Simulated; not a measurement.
# Ti2Na2S4, PBE: a self-consistent calculation at fixed positions

Program: an electronic-structure code (development build), plane waves with its own PAW datasets. The cell is strained, with displaced atoms. It was generated, and needn't be a real material.

## Input

Lengths are in Å, energies in eV and positions fractional. Keys for the starting density, mixing and convergence are left out.

```yaml
crystal:
  lattice:
    - [5.164473, 3.070494, -0.040133]
    - [-1.744519, 3.110379, -0.100958]
    - [-1.672864, 0.847629, 7.010362]
  atoms:
    - { symbol: Ti, position: [0.001312, 0.015355, 0.996809], spin: 1, spin_axis: [1.0, 0.0, 0.0] }
    - { symbol: Ti, position: [0.489043, 0.507367, 0.999521], spin: 1, spin_axis: [-0.5, 0.86602, 0.0] }
    - { symbol: Na, position: [0.245685, 0.263694, 0.498732] }
    - { symbol: Na, position: [0.753891, 0.749269, 0.490018] }
    - { symbol: S, position: [0.138207, 0.566648, 0.815804] }
    - { symbol: S, position: [0.64342, 0.078228, 0.819331] }
    - { symbol: S, position: [0.368156, 0.906524, 0.179345] }
    - { symbol: S, position: [0.85508, 0.423243, 0.176444] }
kpoints:
  mp_grid: { grid: [3, 5, 3], shift: [0.5, 0.5, 0.5] }
magnetization:
  noncollinear: true
  spin_orbit: false
scf:
  occupations: { method: fermi_dirac }
hamiltonian:
  pseudopotentials: { kind: paw }
  xc: pbe
basis:
  ecutwfc: 420
```

## Result

- Free energy: -11590.2727 eV per cell, -1448.7841 eV per atom (its zero depends on the PAW datasets)
- Energy extrapolated to zero smearing: -11590.1974 eV per cell
- Valence electrons: 66
- k-points at the start of the run: 23
- Spin: spinor wavefunctions
- Total spin moment of the cell: about (0.7, 1.2, 0.0) μB

Electrons near each atom are the smooth valence density's integral over a sphere (radii in Å: Ti 1.40, Na 1.40, S 1.32). The spheres may overlap, only waves up to 11 Å⁻¹ are summed, and the values aren't ionic charges. The spin moments are the program's own, under a smooth weight round each atom that overlaps its neighbours', so an atom can show some of a neighbour's spin and they needn't add up to the total.

| Atom | Electrons | Spin moment (x, y, z), μB |
|---|---|---|
| Ti 1 | 11.24 | 0.23, 0.41, 0.00 |
| Ti 2 | 11.30 | 0.22, 0.39, 0.00 |
| Na 3 | 8.22 | 0.00, 0.01, 0.00 |
| Na 4 | 8.22 | 0.00, 0.01, 0.00 |
| S 5 | 5.54 | 0.02, 0.03, 0.00 |
| S 6 | 5.50 | 0.01, 0.02, 0.00 |
| S 7 | 5.55 | 0.01, 0.03, 0.00 |
| S 8 | 5.52 | 0.01, 0.02, 0.00 |

Long-wave Fourier components of the smooth valence density, as its integral over the cell times exp(-iG·r), in electrons:

| h k l | d, Å | Re | Im |
|---|---|---|---|
| 0 0 1 | 7.045 | 13.8 | -0.21 |
| 1 0 0 | 5.936 | 0.25 | -0.41 |
| 1 0 -1 | 4.925 | -1.03 | -1.01 |
| 1 0 1 | 4.233 | 0.09 | 0.04 |
| 0 0 2 | 3.523 | 21.4 | 1.12 |
| 0 1 0 | 3.499 | -0.97 | -0.30 |
| 0 1 1 | 3.407 | 1.36 | -0.27 |
| 1 0 -2 | 3.255 | 1.10 | -1.06 |
| 1 1 0 | 3.089 | -0.79 | -0.17 |
| 1 -1 -1 | 2.982 | 0.68 | 1.29 |
| 2 0 0 | 2.968 | -0.76 | 0.87 |
| 1 -1 0 | 2.946 | 17.8 | 2.53 |
| 1 1 1 | 2.928 | 17.5 | -0.96 |
| 0 1 -1 | 2.918 | -0.25 | -0.52 |

This state isn't known to be the ground state.
